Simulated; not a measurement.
# Mg2Bi2Ca, r2SCAN: a self-consistent calculation at fixed positions

Program: an electronic-structure code (development build), plane waves with its own PAW datasets. The cell matches entry 7221203 of the Crystallography Open Database, at 0.977 times its volume per atom.

## Input

Lengths are in Å, energies in eV and positions fractional. Keys for the starting density, mixing and convergence are left out.

```yaml
crystal:
  lattice:
    - [2.346464, 4.064194, 0.0]
    - [-2.346464, 4.064194, 0.0]
    - [0.0, 0.0, 7.619805]
  atoms:
    - { symbol: Mg, position: [0.3333, 0.3334, 0.6299] }
    - { symbol: Mg, position: [0.6667, 0.6666, 0.3701] }
    - { symbol: Bi, position: [0.3333, 0.3334, 0.2422] }
    - { symbol: Bi, position: [0.6667, 0.6666, 0.7578] }
    - { symbol: Ca, position: [0.0, 0.0, 0.0] }
kpoints:
  mp_grid: { grid: [5, 5, 3], shift: [0.0, 0.0, 0.5] }
magnetization:
  spin_polarized: false
scf:
  occupations: { method: fermi_dirac }
  lower_state_search: "off"
hamiltonian:
  pseudopotentials: { kind: paw }
  xc: r2scan
basis:
  ecutwfc: 500
```

## Result

- Free energy: -30500.0749 eV per cell, -6100.0150 eV per atom (its zero depends on the PAW datasets)
- Energy extrapolated to zero smearing: -30500.0748 eV per cell
- Valence electrons: 60
- k-points at the start of the run: 24
- Spin: not polarised

Electrons near each atom are the smooth valence density's integral over a sphere (radii in Å: Mg 1.40, Bi 1.40, Ca 1.40). The spheres may overlap, only waves up to 11 Å⁻¹ are summed, and the values aren't ionic charges.

| Atom | Electrons |
|---|---|
| Mg 1 | 8.87 |
| Mg 2 | 8.87 |
| Bi 3 | 13.11 |
| Bi 4 | 13.11 |
| Ca 5 | 8.35 |

Long-wave Fourier components of the smooth valence density, as its integral over the cell times exp(-iG·r), in electrons:

| h k l | d, Å | Re | Im |
|---|---|---|---|
| 0 0 1 | 7.620 | -2.53 | 0.00 |
| 0 1 0 | 4.064 | -11.5 | 0.00 |
| 1 0 0 | 4.064 | -11.5 | 0.00 |
| 1 1 0 | 4.064 | -11.5 | 0.00 |
| 0 0 2 | 3.810 | -14.2 | 0.00 |
| 0 1 1 | 3.586 | 4.24 | 0.00 |
| 0 1 -1 | 3.586 | 17.9 | 0.00 |
| 1 0 1 | 3.586 | 4.24 | 0.00 |
| 1 0 -1 | 3.586 | 17.9 | 0.00 |
| 1 1 1 | 3.586 | 17.9 | 0.00 |
| 1 1 -1 | 3.586 | 4.24 | 0.00 |
| 0 1 2 | 2.780 | -0.17 | 0.00 |
| 0 1 -2 | 2.780 | 25.8 | 0.00 |
| 1 0 2 | 2.780 | -0.18 | 0.00 |

This state isn't known to be the ground state.
